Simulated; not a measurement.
# SnH6Cs2O6, PBE: a self-consistent calculation at fixed positions

Program: an electronic-structure code (development build), plane waves with its own PAW datasets. The cell is a known structure type with other elements put in, then strained and with its atoms displaced. It was generated, and needn't be a real material.

## Input

Lengths are in Å, energies in eV and positions fractional. Keys for the starting density, mixing and convergence are left out.

```yaml
crystal:
  lattice:
    - [3.268421, 1.918604, 4.271277]
    - [-3.301445, 1.922009, 4.29506]
    - [-0.013564, -3.752797, 4.244341]
  atoms:
    - { symbol: Sn, position: [0.991137, 0.998812, 0.992853] }
    - { symbol: H, position: [0.226216, 0.346573, 0.789545] }
    - { symbol: H, position: [0.822928, 0.242855, 0.329128] }
    - { symbol: H, position: [0.386273, 0.810563, 0.193153] }
    - { symbol: H, position: [0.785199, 0.651315, 0.178306] }
    - { symbol: H, position: [0.19647, 0.788409, 0.650306] }
    - { symbol: H, position: [0.641132, 0.180209, 0.797537] }
    - { symbol: Cs, position: [0.295067, 0.273398, 0.290779] }
    - { symbol: Cs, position: [0.713986, 0.725543, 0.697419] }
    - { symbol: O, position: [0.314726, 0.16066, 0.80445] }
    - { symbol: O, position: [0.786046, 0.316141, 0.197309] }
    - { symbol: O, position: [0.189254, 0.787269, 0.275819] }
    - { symbol: O, position: [0.712444, 0.814461, 0.205742] }
    - { symbol: O, position: [0.215722, 0.710268, 0.812906] }
    - { symbol: O, position: [0.813822, 0.196522, 0.689271] }
kpoints:
  mp_grid: { grid: [4, 4, 4], shift: [0.0, 0.0, 0.0] }
magnetization:
  spin_polarized: false
scf:
  occupations: { method: fermi_dirac }
  lower_state_search: "off"
hamiltonian:
  pseudopotentials: { kind: paw }
  xc: pbe
basis:
  ecutwfc: 420
```

## Result

- Free energy: -20866.4046 eV per cell, -1391.0936 eV per atom (its zero depends on the PAW datasets)
- Energy extrapolated to zero smearing: -20866.4046 eV per cell
- Valence electrons: 74
- k-points at the start of the run: 36
- Spin: not polarised

Electrons near each atom are the smooth valence density's integral over a sphere (radii in Å: Sn 1.40, H 0.66, Cs 1.40, O 0.95). The spheres may overlap, only waves up to 11 Å⁻¹ are summed, and the values aren't ionic charges.

| Atom | Electrons |
|---|---|
| Sn 1 | 12.65 |
| H 2 | 0.98 |
| H 3 | 1.71 |
| H 4 | 0.79 |
| H 5 | 1.17 |
| H 6 | 1.26 |
| H 7 | 1.02 |
| Cs 8 | 6.79 |
| Cs 9 | 6.80 |
| O 10 | 5.83 |
| O 11 | 6.02 |
| O 12 | 5.76 |
| O 13 | 5.94 |
| O 14 | 5.94 |
| O 15 | 5.84 |

Long-wave Fourier components of the smooth valence density, as its integral over the cell times exp(-iG·r), in electrons:

| h k l | d, Å | Re | Im |
|---|---|---|---|
| 0 1 0 | 5.224 | 13.9 | 0.92 |
| 1 0 0 | 5.196 | 11.0 | 0.97 |
| 0 0 1 | 5.161 | 12.2 | -0.20 |
| 1 1 0 | 4.276 | 10.5 | 0.36 |
| 1 1 1 | 4.270 | 8.34 | 1.20 |
| 0 1 1 | 4.250 | 10.5 | 3.51 |
| 1 0 1 | 4.225 | 10.8 | -1.36 |
| 1 -1 0 | 3.285 | 4.13 | -1.17 |
| 0 1 -1 | 3.279 | 5.86 | -1.17 |
| 1 0 -1 | 3.276 | 4.19 | -0.78 |
| 1 2 1 | 2.806 | 2.30 | 3.86 |
| 2 1 1 | 2.791 | 1.88 | -0.15 |
| 1 1 -1 | 2.777 | 7.53 | -0.16 |
| 1 -1 -1 | 2.774 | 7.59 | -0.81 |

This state isn't known to be the ground state.
